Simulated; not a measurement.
# Ca4Sn4Pt4, PBE: a self-consistent calculation at fixed positions

Program: an electronic-structure code (development build), plane waves with its own PAW datasets. The cell is a known structure type with other elements put in, then strained and with its atoms displaced. It was generated, and needn't be a real material.

## Input

Lengths are in Å, energies in eV and positions fractional. Keys for the starting density, mixing and convergence are left out.

```yaml
crystal:
  lattice:
    - [7.492673, -0.002368, -0.036006]
    - [-0.00146, 4.619645, -0.027778]
    - [-0.038066, -0.047635, 7.852768]
  atoms:
    - { symbol: Ca, position: [0.004755, 0.270472, 0.688267] }
    - { symbol: Ca, position: [0.501988, 0.741809, 0.184554] }
    - { symbol: Ca, position: [0.509886, 0.245213, 0.816298] }
    - { symbol: Ca, position: [0.996641, 0.751734, 0.312888] }
    - { symbol: Sn, position: [0.171858, 0.263057, 0.084127] }
    - { symbol: Sn, position: [0.326685, 0.752379, 0.575876] }
    - { symbol: Sn, position: [0.656449, 0.260316, 0.426736] }
    - { symbol: Sn, position: [0.827133, 0.747557, 0.917763] }
    - { symbol: Pt, position: [0.298941, 0.260385, 0.395866] }
    - { symbol: Pt, position: [0.203442, 0.732109, 0.906198] }
    - { symbol: Pt, position: [0.796534, 0.222265, 0.106053] }
    - { symbol: Pt, position: [0.701225, 0.743625, 0.592197] }
kpoints:
  mp_grid: { grid: [3, 4, 3], shift: [0.0, 0.5, 0.0] }
magnetization:
  spin_polarized: false
scf:
  occupations: { method: fermi_dirac }
  lower_state_search: "off"
hamiltonian:
  pseudopotentials: { kind: paw }
  xc: pbe
basis:
  ecutwfc: 420
```

## Result

- Free energy: -81467.0217 eV per cell, -6788.9185 eV per atom (its zero depends on the PAW datasets)
- Energy extrapolated to zero smearing: -81466.9247 eV per cell
- Valence electrons: 168
- k-points at the start of the run: 18
- Spin: not polarised

Electrons near each atom are the smooth valence density's integral over a sphere (radii in Å: Ca 1.40, Sn 1.40, Pt 1.40). The spheres may overlap, only waves up to 11 Å⁻¹ are summed, and the values aren't ionic charges.

| Atom | Electrons |
|---|---|
| Ca 1 | 8.45 |
| Ca 2 | 8.47 |
| Ca 3 | 8.45 |
| Ca 4 | 8.46 |
| Sn 5 | 12.42 |
| Sn 6 | 12.37 |
| Sn 7 | 12.44 |
| Sn 8 | 12.38 |
| Pt 9 | 17.08 |
| Pt 10 | 17.02 |
| Pt 11 | 17.01 |
| Pt 12 | 17.05 |

Long-wave Fourier components of the smooth valence density, as its integral over the cell times exp(-iG·r), in electrons:

| h k l | d, Å | Re | Im |
|---|---|---|---|
| 0 0 1 | 7.852 | -0.49 | -2.01 |
| 1 0 0 | 7.492 | -1.46 | -0.05 |
| 1 0 -1 | 5.447 | 23.0 | -0.84 |
| 1 0 1 | 5.395 | 21.2 | -0.09 |
| 0 1 0 | 4.619 | -3.28 | 0.29 |
| 0 1 -1 | 4.003 | 26.6 | 1.89 |
| 0 1 1 | 3.961 | -23.3 | -1.60 |
| 1 -1 0 | 3.933 | 0.42 | 2.99 |
| 1 1 0 | 3.931 | -0.77 | 4.89 |
| 0 0 2 | 3.926 | 19.7 | -0.16 |
| 2 0 0 | 3.746 | -36.6 | -2.14 |
| 1 1 -1 | 3.537 | 8.24 | 4.26 |
| 1 -1 1 | 3.524 | -9.44 | 1.20 |
| 1 -1 -1 | 3.510 | -12.0 | 6.85 |

This state isn't known to be the ground state.
